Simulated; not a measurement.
# Eu6P8, PBE: a self-consistent calculation at fixed positions

Program: an electronic-structure code (development build), plane waves with its own PAW datasets. The cell is strained, with displaced atoms. It was generated, and needn't be a real material.

## Input

Lengths are in Å, energies in eV and positions fractional. Keys for the starting density, mixing and convergence are left out.

```yaml
crystal:
  lattice:
    - [-7.178362, -0.076913, 2.909771]
    - [0.010293, 0.00845, 5.844745]
    - [0.103811, 8.719836, 2.934952]
  atoms:
    - { symbol: Eu, position: [0.488027, 0.17673, 0.154638] }
    - { symbol: Eu, position: [0.53459, 0.80599, 0.817186] }
    - { symbol: Eu, position: [0.979622, 0.911869, 0.67382] }
    - { symbol: Eu, position: [0.004949, 0.550824, 0.328528] }
    - { symbol: P, position: [0.8323, 0.829157, 0.006857] }
    - { symbol: P, position: [0.154023, 0.699964, 0.992105] }
    - { symbol: P, position: [0.686598, 0.891481, 0.505977] }
    - { symbol: P, position: [0.342809, 0.073717, 0.498863] }
    - { symbol: P, position: [0.31733, 0.424327, 0.851518] }
    - { symbol: P, position: [0.706024, 0.636886, 0.148919] }
    - { symbol: P, position: [0.157002, 0.018463, 0.348158] }
    - { symbol: P, position: [0.814865, 0.513981, 0.677304] }
    - { symbol: Eu, position: [0.00794, 0.248996, 0.017107] }
    - { symbol: Eu, position: [0.5236, 0.514824, 0.505955] }
kpoints:
  mp_grid: { grid: [3, 4, 2], shift: [0.0, 0.0, 0.0] }
magnetization:
  spin_polarized: false
scf:
  occupations: { method: fermi_dirac }
  lower_state_search: "off"
hamiltonian:
  pseudopotentials: { kind: paw }
  xc: pbe
basis:
  ecutwfc: 420
```

## Result

- Free energy: -58617.1809 eV per cell, -4186.9415 eV per atom (its zero depends on the PAW datasets)
- Energy extrapolated to zero smearing: -58614.6234 eV per cell
- Valence electrons: 142
- k-points at the start of the run: 14
- Spin: not polarised

Electrons near each atom are the smooth valence density's integral over a sphere (radii in Å: Eu 1.40, P 1.39). The spheres may overlap, only waves up to 11 Å⁻¹ are summed, and the values aren't ionic charges.

| Atom | Electrons |
|---|---|
| Eu 1 | 14.71 |
| Eu 2 | 14.77 |
| Eu 3 | 14.72 |
| Eu 4 | 14.76 |
| P 5 | 5.10 |
| P 6 | 4.59 |
| P 7 | 4.67 |
| P 8 | 4.54 |
| P 9 | 4.46 |
| P 10 | 5.01 |
| P 11 | 4.51 |
| P 12 | 4.66 |
| Eu 13 | 14.72 |
| Eu 14 | 14.73 |

Long-wave Fourier components of the smooth valence density, as its integral over the cell times exp(-iG·r), in electrons:

| h k l | d, Å | Re | Im |
|---|---|---|---|
| 0 0 1 | 8.714 | 1.28 | 0.93 |
| 1 0 0 | 7.182 | 2.11 | 6.15 |
| 1 0 -1 | 5.605 | 10.9 | 1.32 |
| 1 0 1 | 5.482 | -0.33 | -6.29 |
| 0 1 1 | 5.192 | -12.5 | -1.70 |
| 1 1 0 | 5.173 | -12.2 | -3.46 |
| 0 1 0 | 5.159 | -3.07 | 7.90 |
| 1 1 1 | 5.156 | -4.39 | 14.0 |
| 0 0 2 | 4.357 | 5.25 | -5.38 |
| 0 1 2 | 3.985 | -23.2 | -29.0 |
| 1 1 -1 | 3.970 | -22.1 | -21.6 |
| 1 1 2 | 3.946 | 26.8 | -23.7 |
| 0 1 -1 | 3.941 | 30.1 | -25.9 |
| 1 0 -2 | 3.763 | -9.95 | -2.61 |

This state isn't known to be the ground state.
